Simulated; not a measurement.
# Cu6P2S8, r2SCAN: a self-consistent calculation at fixed positions

Program: an electronic-structure code (development build), plane waves with its own PAW datasets. The cell is a known structure type with other elements put in, at an estimated volume. It was generated, and needn't be a real material.

## Input

Lengths are in Å, energies in eV and positions fractional. Keys for the starting density, mixing and convergence are left out.

```yaml
crystal:
  lattice:
    - [7.472473, 0.0, 0.0]
    - [0.0, 6.466694, 0.0]
    - [0.0, 0.0, 6.194862]
  atoms:
    - { symbol: Cu, position: [0.0, 0.167, 0.5] }
    - { symbol: Cu, position: [0.5, 0.833, 0.0] }
    - { symbol: Cu, position: [0.249, 0.331, 0.0] }
    - { symbol: Cu, position: [0.251, 0.669, 0.5] }
    - { symbol: Cu, position: [0.751, 0.331, 0.0] }
    - { symbol: Cu, position: [0.749, 0.669, 0.5] }
    - { symbol: P, position: [0.0, 0.834, 0.0] }
    - { symbol: P, position: [0.5, 0.166, 0.5] }
    - { symbol: S, position: [0.0, 0.832, 0.374] }
    - { symbol: S, position: [0.5, 0.168, 0.874] }
    - { symbol: S, position: [0.0, 0.167, 0.874] }
    - { symbol: S, position: [0.5, 0.833, 0.374] }
    - { symbol: S, position: [0.249, 0.332, 0.376] }
    - { symbol: S, position: [0.251, 0.668, 0.876] }
    - { symbol: S, position: [0.751, 0.332, 0.376] }
    - { symbol: S, position: [0.749, 0.668, 0.876] }
kpoints:
  mp_grid: { grid: [3, 3, 3], shift: [0.0, 0.0, 0.5] }
magnetization:
  spin_polarized: false
scf:
  occupations: { method: cold, width: 0.0428 }
  lower_state_search: "off"
hamiltonian:
  pseudopotentials: { kind: paw }
  xc: r2scan
total_charge: -1
basis:
  ecutwfc: 500
```

## Result

- Free energy: -48548.4544 eV per cell, -3034.2784 eV per atom (its zero depends on the PAW datasets)
- Energy extrapolated to zero smearing: -48548.4545 eV per cell
- Valence electrons: 173
- k-points at the start of the run: 8
- Spin: not polarised

Electrons near each atom are the smooth valence density's integral over a sphere (radii in Å: Cu 1.40, P 1.39, S 1.32). The spheres may overlap, only waves up to 11 Å⁻¹ are summed, and the values aren't ionic charges.

| Atom | Electrons |
|---|---|
| Cu 1 | 18.85 |
| Cu 2 | 18.85 |
| Cu 3 | 18.80 |
| Cu 4 | 18.80 |
| Cu 5 | 18.80 |
| Cu 6 | 18.80 |
| P 7 | 4.55 |
| P 8 | 4.55 |
| S 9 | 5.47 |
| S 10 | 5.47 |
| S 11 | 5.47 |
| S 12 | 5.47 |
| S 13 | 5.46 |
| S 14 | 5.46 |
| S 15 | 5.46 |
| S 16 | 5.46 |

Long-wave Fourier components of the smooth valence density, as its integral over the cell times exp(-iG·r), in electrons:

| h k l | d, Å | Re | Im |
|---|---|---|---|
| 0 1 0 | 6.467 | -13.0 | 0.00 |
| 1 1 0 | 4.890 | 0.00 | -24.4 |
| 1 -1 0 | 4.890 | 0.00 | 24.4 |
| 1 0 1 | 4.769 | -27.2 | -0.09 |
| 1 0 -1 | 4.769 | -27.2 | 0.09 |
| 0 1 1 | 4.473 | 0.15 | -24.1 |
| 0 1 -1 | 4.473 | -0.15 | -24.1 |
| 1 1 1 | 3.838 | -13.6 | 0.01 |
| 1 1 -1 | 3.838 | -13.6 | -0.01 |
| 1 -1 1 | 3.838 | -13.6 | 0.01 |
| 1 -1 -1 | 3.838 | -13.6 | -0.01 |
| 2 0 0 | 3.736 | -27.1 | 0.00 |
| 2 1 0 | 3.235 | 57.8 | 0.00 |
| 2 -1 0 | 3.235 | 57.8 | 0.00 |

This state isn't known to be the ground state.
